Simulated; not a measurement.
# Ag4In2La2, r2SCAN: a self-consistent calculation at fixed positions

Program: an electronic-structure code (development build), plane waves with its own PAW datasets. The cell is a slab in vacuum. It was generated, and needn't be a real material.

## Input

Lengths are in Å, energies in eV and positions fractional. Keys for the starting density, mixing and convergence are left out.

```yaml
crystal:
  lattice:
    - [4.960356, 0.0, 0.0]
    - [2.479362, 4.319511, 0.0]
    - [0.0, 0.0, 19.211368]
  atoms:
    - { symbol: Ag, position: [0.502617, 0.567207, 0.177812] }
    - { symbol: Ag, position: [0.852332, 0.889648, 0.398395] }
    - { symbol: Ag, position: [0.839166, 0.945646, 0.081669] }
    - { symbol: Ag, position: [0.192784, 0.227618, 0.279371] }
    - { symbol: In, position: [0.28819, 0.178156, 0.140814] }
    - { symbol: In, position: [0.571845, 0.509551, 0.353244] }
    - { symbol: La, position: [0.606966, 0.52489, 0.012768] }
    - { symbol: La, position: [0.90053, 0.914071, 0.234181] }
kpoints:
  mp_grid: { grid: [4, 4, 1], shift: [0.0, 0.0, 0.0] }
magnetization:
  spin_polarized: false
scf:
  occupations: { method: fermi_dirac }
  lower_state_search: "off"
hamiltonian:
  pseudopotentials: { kind: paw }
  xc: r2scan
basis:
  ecutwfc: 500
```

## Result

- Free energy: -54167.3586 eV per cell, -6770.9198 eV per atom (its zero depends on the PAW datasets)
- Energy extrapolated to zero smearing: -54167.2495 eV per cell
- Valence electrons: 124
- k-points at the start of the run: 10
- Spin: not polarised

Electrons near each atom are the smooth valence density's integral over a sphere (radii in Å: Ag 1.40, In 1.40, La 1.40). The spheres may overlap, only waves up to 11 Å⁻¹ are summed, and the values aren't ionic charges.

| Atom | Electrons |
|---|---|
| Ag 1 | 18.22 |
| Ag 2 | 17.95 |
| Ag 3 | 18.21 |
| Ag 4 | 18.17 |
| In 5 | 11.62 |
| In 6 | 11.36 |
| La 7 | 8.12 |
| La 8 | 8.34 |

Long-wave Fourier components of the smooth valence density, as its integral over the cell times exp(-iG·r), in electrons:

| h k l | d, Å | Re | Im |
|---|---|---|---|
| 0 0 1 | 19.211 | 18.1 | -87.4 |
| 0 0 2 | 9.606 | -19.1 | -9.78 |
| 0 0 3 | 6.404 | 4.80 | -18.8 |
| 0 0 4 | 4.803 | -17.8 | -1.59 |
| 0 1 0 | 4.319 | 8.48 | 2.13 |
| 1 0 0 | 4.302 | -3.23 | 13.6 |
| 1 1 0 | 4.301 | 8.67 | 11.0 |
| 0 1 1 | 4.214 | -4.23 | -6.38 |
| 0 1 -1 | 4.214 | 3.62 | 1.72 |
| 1 0 1 | 4.198 | -8.47 | 3.02 |
| 1 0 -1 | 4.198 | -8.20 | -3.08 |
| 1 1 1 | 4.197 | 8.68 | -5.58 |
| 1 1 -1 | 4.197 | 2.05 | -0.32 |
| 0 1 2 | 3.939 | 5.52 | 12.3 |

This state isn't known to be the ground state.
